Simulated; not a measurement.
# NiCuO2, a composed functional +U: a self-consistent calculation at fixed positions

Program: an electronic-structure code (development build), plane waves with its own PAW datasets. The cell is a known structure type with other elements put in, then strained and with its atoms displaced. It was generated, and needn't be a real material.

## Input

Lengths are in Å, energies in eV and positions fractional. Keys for the starting density, mixing and convergence are left out.

```yaml
crystal:
  lattice:
    - [3.06022, 0.012409, 0.010895]
    - [-1.519363, 2.628248, -0.048713]
    - [0.013109, -1.849256, 5.660529]
  atoms:
    - { symbol: Ni, position: [0.496153, 0.969004, 0.473547], spin: 2.0 }
    - { symbol: Cu, position: [0.992005, 0.009126, 0.007912], spin: 1.0 }
    - { symbol: O, position: [0.092253, 0.21812, 0.366018] }
    - { symbol: O, position: [0.849704, 0.792787, 0.67943] }
kpoints:
  mp_grid: { grid: [7, 7, 3], shift: [0.0, 0.5, 0.0] }
magnetization:
  spin_polarized: true
scf:
  occupations: { method: fermi_dirac }
hamiltonian:
  pseudopotentials: { kind: paw }
  xc:
    exchange: { pbe: { weight: 1.0, kappa: 1.251, mu: 0.2685 } }
    correlation: pbe
  hubbard:
    projectors: all-electron-ortho-atomic
    sites:
      - { species: Cu, l: d, u_eff: 2.4 }
      - { species: Ni, l: d, u_eff: 5.8 }
basis:
  ecutwfc: 420
```

## Result

- Free energy: -13654.6519 eV per cell, -3413.6630 eV per atom (its zero depends on the PAW datasets)
- Energy extrapolated to zero smearing: -13654.6238 eV per cell
- Valence electrons: 49
- k-points at the start of the run: 74
- Spin: collinear
- Total spin moment of the cell: about 1.0 μB

Electrons near each atom are the smooth valence density's integral over a sphere (radii in Å: Ni 1.38, Cu 1.40, O 0.95). The spheres may overlap, only waves up to 11 Å⁻¹ are summed, and the values aren't ionic charges. The spin moments are the program's own, from other spheres that don't overlap.

| Atom | Electrons | Spin moment, μB |
|---|---|---|
| Ni 1 | 18.40 | 1.36 |
| Cu 2 | 18.63 | -0.14 |
| O 3 | 5.78 | -0.06 |
| O 4 | 5.61 | -0.26 |

Long-wave Fourier components of the smooth valence density, as its integral over the cell times exp(-iG·r), in electrons:

| h k l | d, Å | Re | Im |
|---|---|---|---|
| 0 0 1 | 5.629 | -4.79 | -2.66 |
| 0 0 2 | 2.815 | 23.1 | 3.80 |
| 1 0 0 | 2.619 | 6.76 | 1.40 |
| 0 1 -1 | 2.615 | 6.49 | 0.17 |
| 1 -1 0 | 2.596 | 7.71 | 5.06 |
| 1 0 -1 | 2.541 | 26.8 | 0.08 |
| 1 -1 1 | 2.533 | 25.6 | 0.69 |
| 0 1 0 | 2.491 | 26.9 | 1.51 |
| 0 1 -2 | 2.268 | 17.2 | -2.78 |
| 1 0 1 | 2.237 | 16.8 | 1.89 |
| 1 -1 -1 | 2.214 | 16.9 | -4.01 |
| 1 -1 2 | 2.102 | -4.14 | -1.28 |
| 1 0 -2 | 2.098 | -3.84 | 2.43 |
| 0 1 1 | 2.044 | -4.09 | -3.98 |

This state isn't known to be the ground state.
